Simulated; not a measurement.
# Ni6Zn2Ga4, r2SCAN: a self-consistent calculation at fixed positions

Program: an electronic-structure code (development build), plane waves with its own PAW datasets. The cell is a known structure type with other elements put in, at an estimated volume. It was generated, and needn't be a real material.

## Input

Lengths are in Å, energies in eV and positions fractional. Keys for the starting density, mixing and convergence are left out.

```yaml
crystal:
  lattice:
    - [0.0, 3.178986, 0.0]
    - [5.226735, -1.589493, 0.0]
    - [1.78471, 0.0, -9.100127]
  atoms:
    - { symbol: Ni, position: [0.21879, 0.43758, 0.74873] }
    - { symbol: Ni, position: [0.78121, 0.56242, 0.25127] }
    - { symbol: Ni, position: [0.4968, 0.9936, 0.71032] }
    - { symbol: Ni, position: [0.5032, 0.0064, 0.28968] }
    - { symbol: Ni, position: [0.63894, 0.27788, 0.99695] }
    - { symbol: Ni, position: [0.36106, 0.72212, 0.00305] }
    - { symbol: Zn, position: [0.13845, 0.2769, 0.47466] }
    - { symbol: Zn, position: [0.86155, 0.7231, 0.52534] }
    - { symbol: Ga, position: [0.155, 0.31, 0.1849] }
    - { symbol: Ga, position: [0.845, 0.69, 0.8151] }
    - { symbol: Ga, position: [0.0145, 0.029, 0.8881] }
    - { symbol: Ga, position: [0.9855, 0.971, 0.1119] }
kpoints:
  mp_grid: { grid: [6, 4, 2], shift: [0.0, 0.0, 0.5] }
magnetization:
  spin_polarized: false
scf:
  occupations: { method: gaussian, width: 0.0903 }
  lower_state_search: "off"
hamiltonian:
  pseudopotentials: { kind: paw }
  xc: r2scan
basis:
  ecutwfc: 500
```

## Result

- Free energy: -56880.4007 eV per cell, -4740.0334 eV per atom (its zero depends on the PAW datasets)
- Energy extrapolated to zero smearing: -56880.3902 eV per cell
- Valence electrons: 184
- k-points at the start of the run: 24
- Spin: not polarised

Electrons near each atom are the smooth valence density's integral over a sphere (radii in Å: Ni 1.38, Zn 1.40, Ga 1.40). The spheres may overlap, only waves up to 11 Å⁻¹ are summed, and the values aren't ionic charges.

| Atom | Electrons |
|---|---|
| Ni 1 | 17.84 |
| Ni 2 | 17.84 |
| Ni 3 | 17.77 |
| Ni 4 | 17.77 |
| Ni 5 | 18.07 |
| Ni 6 | 18.07 |
| Zn 7 | 11.04 |
| Zn 8 | 11.04 |
| Ga 9 | 13.22 |
| Ga 10 | 13.22 |
| Ga 11 | 13.52 |
| Ga 12 | 13.52 |

Long-wave Fourier components of the smooth valence density, as its integral over the cell times exp(-iG·r), in electrons:

| h k l | d, Å | Re | Im |
|---|---|---|---|
| 0 0 1 | 9.100 | 32.1 | 0.00 |
| 0 1 0 | 5.129 | 7.09 | 0.00 |
| 0 1 1 | 4.889 | -4.36 | 0.00 |
| 0 0 2 | 4.550 | -20.0 | 0.00 |
| 0 1 -1 | 4.140 | 10.6 | 0.00 |
| 0 1 2 | 3.784 | -1.23 | 0.00 |
| 0 1 -2 | 3.119 | 3.96 | 0.00 |
| 1 0 0 | 3.037 | -0.27 | 0.00 |
| 1 -1 0 | 3.037 | -0.27 | 0.00 |
| 0 0 3 | 3.033 | 4.94 | 0.00 |
| 1 0 1 | 2.931 | 8.36 | 0.00 |
| 1 -1 -1 | 2.931 | 8.36 | 0.00 |
| 0 1 3 | 2.864 | 5.52 | 0.00 |
| 1 0 -1 | 2.832 | -15.5 | 0.00 |

This state isn't known to be the ground state.
